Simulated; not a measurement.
# O4S4La4Cu4, PBE +U: a self-consistent calculation at fixed positions

Program: an electronic-structure code (development build), plane waves with its own PAW datasets. The cell matches entry 1532334 of the Crystallography Open Database, at 1.020 times its volume per atom.

## Input

Lengths are in Å, energies in eV and positions fractional. Keys for the starting density, mixing and convergence are left out.

```yaml
crystal:
  lattice:
    - [4.02279673, 0.0, 8.57401052]
    - [0.0, 4.02279673, 0.0]
    - [4.02279673, 0.0, -8.57401052]
  atoms:
    - { symbol: O, position: [0.125, 0.75, 0.125] }
    - { symbol: O, position: [0.625, 0.75, 0.625] }
    - { symbol: O, position: [0.375, 0.25, 0.375] }
    - { symbol: O, position: [0.875, 0.25, 0.875] }
    - { symbol: S, position: [0.4555, 0.25, 0.7945] }
    - { symbol: S, position: [0.9555, 0.25, 0.2945] }
    - { symbol: S, position: [0.0445, 0.75, 0.7055] }
    - { symbol: S, position: [0.5445, 0.75, 0.2055] }
    - { symbol: La, position: [0.1989, 0.25, 0.0511] }
    - { symbol: La, position: [0.6989, 0.25, 0.5511] }
    - { symbol: La, position: [0.3011, 0.75, 0.4489] }
    - { symbol: La, position: [0.8011, 0.75, 0.9489] }
    - { symbol: Cu, position: [0.375, 0.75, 0.875] }
    - { symbol: Cu, position: [0.875, 0.75, 0.375] }
    - { symbol: Cu, position: [0.125, 0.25, 0.625] }
    - { symbol: Cu, position: [0.625, 0.25, 0.125] }
kpoints:
  mp_grid: { grid: [3, 5, 3], shift: [0.5, 0.0, 0.5] }
magnetization:
  spin_polarized: true
scf:
  occupations: { method: gaussian, width: 0.1255 }
hamiltonian:
  pseudopotentials: { kind: paw }
  xc: pbe
  hubbard:
    projectors: all-electron-ortho-atomic
    sites: [{ species: Cu, l: d, u_eff: 5.17 }]
total_charge: 1
basis:
  ecutwfc: 420
```

## Result

- Free energy: -57410.6016 eV per cell, -3588.1626 eV per atom (its zero depends on the PAW datasets)
- Energy extrapolated to zero smearing: -57410.5823 eV per cell
- Valence electrons: 167
- k-points at the start of the run: 12
- Spin: collinear, with every site's spin moment under 0.01 μB

Electrons near each atom are the smooth valence density's integral over a sphere (radii in Å: O 0.95, S 1.32, La 1.40, Cu 1.40). The spheres may overlap, only waves up to 11 Å⁻¹ are summed, and the values aren't ionic charges.

| Atom | Electrons |
|---|---|
| O 1 | 5.70 |
| O 2 | 5.70 |
| O 3 | 5.70 |
| O 4 | 5.70 |
| S 5 | 5.34 |
| S 6 | 5.34 |
| S 7 | 5.34 |
| S 8 | 5.34 |
| La 9 | 8.26 |
| La 10 | 8.26 |
| La 11 | 8.26 |
| La 12 | 8.26 |
| Cu 13 | 18.46 |
| Cu 14 | 18.46 |
| Cu 15 | 18.46 |
| Cu 16 | 18.46 |

Long-wave Fourier components of the smooth valence density, as its integral over the cell times exp(-iG·r), in electrons:

| h k l | d, Å | Re | Im |
|---|---|---|---|
| 1 0 -1 | 8.574 | -38.5 | 0.00 |
| 2 0 -2 | 4.287 | 73.2 | 0.00 |
| 0 0 2 | 3.642 | 5.32 | 0.00 |
| 1 1 -1 | 3.642 | -5.32 | 0.00 |
| 1 -1 -1 | 3.642 | 5.32 | 0.00 |
| 2 0 0 | 3.642 | -5.32 | 0.00 |
| 1 0 -3 | 2.933 | 24.0 | 0.00 |
| 2 1 -2 | 2.933 | -24.0 | 0.00 |
| 2 -1 -2 | 2.933 | 24.0 | 0.00 |
| 3 0 -1 | 2.933 | -24.0 | 0.00 |
| 3 0 -3 | 2.858 | -44.0 | 0.00 |
| 1 1 1 | 2.845 | 50.3 | 0.00 |
| 1 -1 1 | 2.845 | -50.3 | 0.00 |
| 0 1 2 | 2.700 | -42.1 | 0.00 |

This state isn't known to be the ground state.
